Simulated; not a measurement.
# Se4Pd4, a composed functional: a self-consistent calculation at fixed positions

Program: an electronic-structure code (development build), plane waves with its own PAW datasets. The cell is a slab in vacuum. It was generated, and needn't be a real material.

## Input

Lengths are in Å, energies in eV and positions fractional. Keys for the starting density, mixing and convergence are left out.

```yaml
crystal:
  lattice:
    - [5.453572, 0.0, 0.0]
    - [0.212369, 3.738005, 0.0]
    - [0.0, 0.0, 22.31739131]
  atoms:
    - { symbol: Se, position: [0.252511, 0.399598, 0.38086889] }
    - { symbol: Se, position: [0.215469, 0.876818, 0.52324387] }
    - { symbol: Se, position: [0.761079, 0.895933, 0.42903383] }
    - { symbol: Se, position: [0.715307, 0.404717, 0.57971401] }
    - { symbol: Pd, position: [0.972972, 0.404426, 0.47716896] }
    - { symbol: Pd, position: [0.968086, 0.884692, 0.61744056] }
    - { symbol: Pd, position: [0.490777, 0.410919, 0.47485995] }
    - { symbol: Pd, position: [0.487216, 0.881669, 0.61913111] }
kpoints:
  mp_grid: { grid: [4, 5, 1], shift: [0.5, 0.5, 0.0] }
magnetization:
  spin_polarized: false
scf:
  occupations: { method: cold, width: 0.0563 }
  lower_state_search: "off"
hamiltonian:
  pseudopotentials: { kind: paw }
  xc:
    exchange: { pbe: { weight: 1.0, kappa: 1.119, mu: 0.1577 } }
    correlation: { pbe: { weight: 1.0, beta: 0.0446 } }
efield:
  axis: 3
  dipole_correction: true
  amplitude: -0.161
basis:
  ecutwfc: 420
```

## Result

- Free energy: -49528.5086 eV per cell, -6191.0636 eV per atom (its zero depends on the PAW datasets)
- Energy extrapolated to zero smearing: -49528.5086 eV per cell
- Valence electrons: 136
- k-points at the start of the run: 10
- Spin: not polarised

Electrons near each atom are the smooth valence density's integral over a sphere (radii in Å: Se 1.40, Pd 1.40). The spheres may overlap, only waves up to 11 Å⁻¹ are summed, and the values aren't ionic charges.

| Atom | Electrons |
|---|---|
| Se 1 | 14.78 |
| Se 2 | 15.20 |
| Se 3 | 15.04 |
| Se 4 | 15.32 |
| Pd 5 | 17.60 |
| Pd 6 | 17.35 |
| Pd 7 | 17.49 |
| Pd 8 | 17.39 |

Long-wave Fourier components of the smooth valence density, as the integral over the cell of the density times exp(-iG·r), in electrons:

| h k l | d, Å | Re | Im |
|---|---|---|---|
| 0 0 1 | 22.317 | -117 | 11.1 |
| 0 0 2 | 11.159 | 70.1 | -14.3 |
| 0 0 3 | 7.439 | -18.1 | 6.86 |
| 0 0 4 | 5.579 | -16.3 | 7.75 |
| 1 0 0 | 5.445 | 0.27 | 3.53 |
| 1 0 1 | 5.290 | -9.77 | -5.16 |
| 1 0 -1 | 5.290 | 8.22 | -2.52 |
| 1 0 2 | 4.893 | 13.7 | 5.68 |
| 1 0 -2 | 4.893 | -9.69 | 1.78 |
| 0 0 5 | 4.463 | 23.1 | -22.1 |
| 1 0 3 | 4.394 | -8.95 | -2.56 |
| 1 0 -3 | 4.394 | 2.36 | 0.64 |
| 1 0 4 | 3.897 | -2.39 | -5.30 |
| 1 0 -4 | 3.897 | 10.4 | -6.26 |

This state isn't known to be the ground state.
